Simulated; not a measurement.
# Be4Cd2As4, PBE: a self-consistent calculation at fixed positions

Program: an electronic-structure code (development build), plane waves with its own PAW datasets. The cell is a known structure type with other elements put in, at an estimated volume. It was generated, and needn't be a real material.

## Input

Lengths are in Å, energies in eV and positions fractional. Keys for the starting density, mixing and convergence are left out.

```yaml
crystal:
  lattice:
    - [3.842154, 0.0, 0.0]
    - [1.921077, -7.34654, 0.0]
    - [0.0, 0.0, -6.357272]
  atoms:
    - { symbol: Be, position: [0.30024, 0.39952, 0.4339] }
    - { symbol: Be, position: [0.69976, 0.60048, 0.9339] }
    - { symbol: Be, position: [0.46813, 0.06374, 0.77097] }
    - { symbol: Be, position: [0.53187, 0.93626, 0.27097] }
    - { symbol: Cd, position: [0.09918, 0.80164, 0.60716] }
    - { symbol: Cd, position: [0.90082, 0.19836, 0.10716] }
    - { symbol: As, position: [0.06407, 0.87186, 0.98353] }
    - { symbol: As, position: [0.93593, 0.12814, 0.48353] }
    - { symbol: As, position: [0.32003, 0.35994, 0.99999] }
    - { symbol: As, position: [0.67997, 0.64006, 0.49999] }
kpoints:
  mp_grid: { grid: [5, 3, 3], shift: [0.0, 0.0, 0.0] }
magnetization:
  spin_polarized: false
scf:
  occupations: { method: tetrahedron }
  lower_state_search: "off"
hamiltonian:
  pseudopotentials: { kind: paw }
  xc: pbe
basis:
  ecutwfc: 420
```

## Result

- Free energy: -36297.2549 eV per cell, -3629.7255 eV per atom (its zero depends on the PAW datasets)
- Valence electrons: 108
- k-points at the start of the run: 16
- Spin: not polarised

Electrons near each atom are the smooth valence density's integral over a sphere (radii in Å: Be 1.31, Cd 1.40, As 1.40). The spheres may overlap, only waves up to 11 Å⁻¹ are summed, and the values aren't ionic charges.

| Atom | Electrons |
|---|---|
| Be 1 | 1.24 |
| Be 2 | 1.24 |
| Be 3 | 1.37 |
| Be 4 | 1.37 |
| Cd 5 | 19.23 |
| Cd 6 | 19.23 |
| As 7 | 14.18 |
| As 8 | 14.18 |
| As 9 | 14.30 |
| As 10 | 14.30 |

Long-wave Fourier components of the smooth valence density, as its integral over the cell times exp(-iG·r), in electrons:

| h k l | d, Å | Re | Im |
|---|---|---|---|
| 0 1 0 | 7.346 | 13.7 | 0.00 |
| 0 1 1 | 4.807 | -21.4 | -25.2 |
| 0 1 -1 | 4.807 | 21.4 | -25.2 |
| 1 0 0 | 3.717 | 34.0 | 0.00 |
| 1 1 0 | 3.717 | 34.0 | 0.00 |
| 0 2 0 | 3.673 | -27.7 | 0.00 |
| 1 0 1 | 3.209 | 10.8 | -13.6 |
| 1 0 -1 | 3.209 | -10.8 | -13.6 |
| 1 1 1 | 3.209 | -10.8 | 13.6 |
| 1 1 -1 | 3.209 | 10.8 | 13.6 |
| 0 2 1 | 3.180 | -11.5 | 27.2 |
| 0 2 -1 | 3.180 | 11.5 | 27.2 |
| 0 0 2 | 3.179 | 47.1 | -21.8 |
| 1 2 0 | 3.023 | 18.8 | 0.00 |

This state isn't known to be the ground state.
